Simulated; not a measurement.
# C6Sr2CrDy, PBE: a self-consistent calculation at fixed positions

Program: an electronic-structure code (development build), plane waves with its own PAW datasets. The cell is disordered. It was generated, and needn't be a real material.

## Input

Lengths are in Å, energies in eV and positions fractional. Keys for the starting density, mixing and convergence are left out.

```yaml
crystal:
  lattice:
    - [4.968546, 1.164114, 0.452347]
    - [0.274918, 5.08821, -0.338122]
    - [-0.163111, 0.576695, 5.456704]
  atoms:
    - { symbol: C, position: [0.760715, 0.093965, 0.211157] }
    - { symbol: C, position: [0.321322, 0.465366, 0.720781] }
    - { symbol: C, position: [0.593788, 0.970635, 0.962796] }
    - { symbol: C, position: [0.731061, 0.987257, 0.573436] }
    - { symbol: C, position: [0.833675, 0.261616, 0.439276] }
    - { symbol: C, position: [0.538237, 0.605618, 0.876496] }
    - { symbol: Sr, position: [0.096157, 0.679896, 0.10995] }
    - { symbol: Sr, position: [0.957241, 0.233043, 0.839044] }
    - { symbol: Cr, position: [0.605104, 0.578245, 0.25765] }
    - { symbol: Dy, position: [0.31544, 0.11196, 0.355013] }
kpoints:
  mp_grid: { grid: [4, 4, 4], shift: [0.5, 0.5, 0.5] }
magnetization:
  spin_polarized: false
scf:
  occupations: { method: fermi_dirac }
  lower_state_search: "off"
hamiltonian:
  pseudopotentials: { kind: paw }
  xc: pbe
basis:
  ecutwfc: 420
```

## Result

- Free energy: -22555.5646 eV per cell, -2255.5565 eV per atom (its zero depends on the PAW datasets)
- Energy extrapolated to zero smearing: -22555.1848 eV per cell
- Valence electrons: 78
- k-points at the start of the run: 32
- Spin: not polarised

Electrons near each atom are the smooth valence density's integral over a sphere (radii in Å: C 1.06, Sr 1.40, Cr 1.40, Dy 1.40). The spheres may overlap, only waves up to 11 Å⁻¹ are summed, and the values aren't ionic charges.

| Atom | Electrons |
|---|---|
| C 1 | 3.83 |
| C 2 | 3.41 |
| C 3 | 3.39 |
| C 4 | 3.45 |
| C 5 | 3.90 |
| C 6 | 3.56 |
| Sr 7 | 8.50 |
| Sr 8 | 8.51 |
| Cr 9 | 13.59 |
| Dy 10 | 18.23 |

Long-wave Fourier components of the smooth valence density, as its integral over the cell times exp(-iG·r), in electrons:

| h k l | d, Å | Re | Im |
|---|---|---|---|
| 0 0 1 | 5.470 | -1.36 | -20.5 |
| 1 0 0 | 4.915 | -8.97 | -0.90 |
| 0 1 0 | 4.913 | 2.83 | -8.59 |
| 1 1 0 | 4.069 | -2.29 | -11.0 |
| 1 0 1 | 3.801 | 2.23 | 14.9 |
| 0 1 1 | 3.683 | -5.46 | 8.37 |
| 0 1 -1 | 3.627 | -10.3 | 12.0 |
| 1 0 -1 | 3.526 | 8.62 | -5.59 |
| 1 1 1 | 3.389 | -0.67 | 9.47 |
| 1 1 -1 | 3.153 | 14.0 | -0.88 |
| 1 -1 0 | 3.082 | 6.71 | -1.74 |
| 0 0 2 | 2.735 | -11.8 | 12.9 |
| 1 -1 1 | 2.730 | -20.9 | 1.22 |
| 1 -1 -1 | 2.643 | 11.9 | 12.6 |

This state isn't known to be the ground state.
